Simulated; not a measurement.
# Y2Mn2O6, PBE: a self-consistent calculation at fixed positions

Program: an electronic-structure code (development build), plane waves with its own PAW datasets. The cell is strained, with displaced atoms. It was generated, and needn't be a real material.

## Input

Lengths are in Å, energies in eV and positions fractional. Keys for the starting density, mixing and convergence are left out.

```yaml
crystal:
  lattice:
    - [1.845574, 3.080622, 0.002222]
    - [-3.700741, 0.005532, 0.018918]
    - [-0.059167, 0.042184, 11.317965]
  atoms:
    - { symbol: "Y", position: [0.991249, 0.979798, 0.00307] }
    - { symbol: "Y", position: [0.074437, 0.025384, 0.513581] }
    - { symbol: Mn, position: [0.673669, 0.334222, 0.24389] }
    - { symbol: Mn, position: [0.345138, 0.685694, 0.751696] }
    - { symbol: O, position: [0.000244, 0.012614, 0.242202] }
    - { symbol: O, position: [0.00015, 0.02872, 0.752698] }
    - { symbol: O, position: [0.679655, 0.287013, 0.099055] }
    - { symbol: O, position: [0.427515, 0.689632, 0.594906] }
    - { symbol: O, position: [0.692036, 0.31723, 0.416861] }
    - { symbol: O, position: [0.338654, 0.664988, 0.928116] }
kpoints:
  mp_grid: { grid: [6, 6, 2], shift: [0.0, 0.5, 0.5] }
magnetization:
  spin_polarized: false
scf:
  occupations: { method: fermi_dirac }
  lower_state_search: "off"
hamiltonian:
  pseudopotentials: { kind: paw }
  xc: pbe
basis:
  ecutwfc: 420
```

## Result

- Free energy: -18906.2468 eV per cell, -1890.6247 eV per atom (its zero depends on the PAW datasets)
- Energy extrapolated to zero smearing: -18905.9695 eV per cell
- Valence electrons: 88
- k-points at the start of the run: 36
- Spin: not polarised

Electrons near each atom are the smooth valence density's integral over a sphere (radii in Å: Y 1.40, Mn 1.40, O 0.95). The spheres may overlap, only waves up to 11 Å⁻¹ are summed, and the values aren't ionic charges.

| Atom | Electrons |
|---|---|
| Y 1 | 8.99 |
| Y 2 | 8.98 |
| Mn 3 | 15.45 |
| Mn 4 | 14.99 |
| O 5 | 5.56 |
| O 6 | 5.57 |
| O 7 | 5.85 |
| O 8 | 5.80 |
| O 9 | 5.70 |
| O 10 | 5.75 |

Long-wave Fourier components of the smooth valence density, as its integral over the cell times exp(-iG·r), in electrons:

| h k l | d, Å | Re | Im |
|---|---|---|---|
| 0 0 1 | 11.317 | 1.22 | 0.19 |
| 0 0 2 | 5.659 | -10.5 | -4.05 |
| 0 0 3 | 3.772 | -1.78 | 1.14 |
| 0 1 0 | 3.177 | 3.62 | -1.16 |
| 1 -1 0 | 3.169 | -0.80 | 1.71 |
| 1 0 0 | 3.083 | -1.57 | 0.94 |
| 0 1 1 | 3.069 | -26.7 | 2.33 |
| 1 -1 -1 | 3.055 | 24.1 | -1.38 |
| 0 1 -1 | 3.049 | 27.0 | 0.30 |
| 1 -1 1 | 3.048 | -27.0 | 4.19 |
| 1 0 1 | 2.981 | 26.8 | -1.44 |
| 1 0 -1 | 2.969 | -23.3 | 2.87 |
| 0 0 4 | 2.829 | 28.0 | 1.98 |
| 0 1 2 | 2.786 | 6.03 | -1.01 |

This state isn't known to be the ground state.
